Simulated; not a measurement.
# NC, HSE06: a self-consistent calculation at fixed positions

Program: an electronic-structure code (development build), plane waves with its own PAW datasets. The system is an isolated atom, molecule or cluster in a periodic box.

## Input

Lengths are in Å, energies in eV and positions fractional. Keys for the starting density, mixing and convergence are left out.

```yaml
crystal:
  lattice:
    - [11.199816, 0.0, 0.0]
    - [0.0, 10.701366, 0.0]
    - [0.0, 0.0, 10.168299]
  atoms:
    - { symbol: "N", position: [0.527855693, 0.457682837, 0.518281217] }
    - { symbol: C, position: [0.472144307, 0.542317163, 0.481718783], spin: 1.0 }
kpoints:
  mp_grid: { grid: [1, 1, 1], shift: [0, 0, 0] }
magnetization:
  spin_polarized: true
scf:
  occupations: { method: gaussian, width: 0.0174 }
hamiltonian:
  pseudopotentials: { kind: paw }
  xc: hse06
basis:
  ecutwfc: 420
```

## Result

- Free energy: -629.9710 eV per cell, -314.9855 eV per atom (its zero depends on the PAW datasets)
- Valence electrons: 9
- k-points at the start of the run: 1
- Spin: collinear
- Total spin moment of the cell: about 1.0 μB

Electrons near each atom are the smooth valence density's integral over a sphere (radii in Å: N 1.02, C 1.06). The spheres may overlap, only waves up to 11 Å⁻¹ are summed, and the values aren't ionic charges. The spin moments are the program's own, from other spheres that don't overlap.

| Atom | Electrons | Spin moment, μB |
|---|---|---|
| N 1 | 5.17 | 0.06 |
| C 2 | 4.30 | 0.23 |

Long-wave Fourier components of the smooth valence density, as its integral over the cell times exp(-iG·r), in electrons:

| h k l | d, Å | Re | Im |
|---|---|---|---|
| 1 0 0 | 11.200 | -8.53 | 0.26 |
| 0 1 0 | 10.701 | -8.33 | -0.40 |
| 0 0 1 | 10.168 | -8.53 | 0.17 |
| 1 1 0 | 7.737 | 8.27 | 0.14 |
| 1 -1 0 | 7.737 | 7.53 | -0.63 |
| 1 0 1 | 7.528 | 7.93 | -0.42 |
| 1 0 -1 | 7.528 | 8.24 | -0.09 |
| 0 1 1 | 7.371 | 8.14 | 0.22 |
| 0 1 -1 | 7.371 | 7.66 | 0.55 |
| 1 1 1 | 6.157 | -7.92 | 0.04 |
| 1 1 -1 | 6.157 | -7.76 | -0.30 |
| 1 -1 1 | 6.157 | -6.77 | 0.77 |
| 1 -1 -1 | 6.157 | -7.52 | 0.47 |
| 2 0 0 | 5.600 | 7.27 | -0.50 |

This state isn't known to be the ground state.
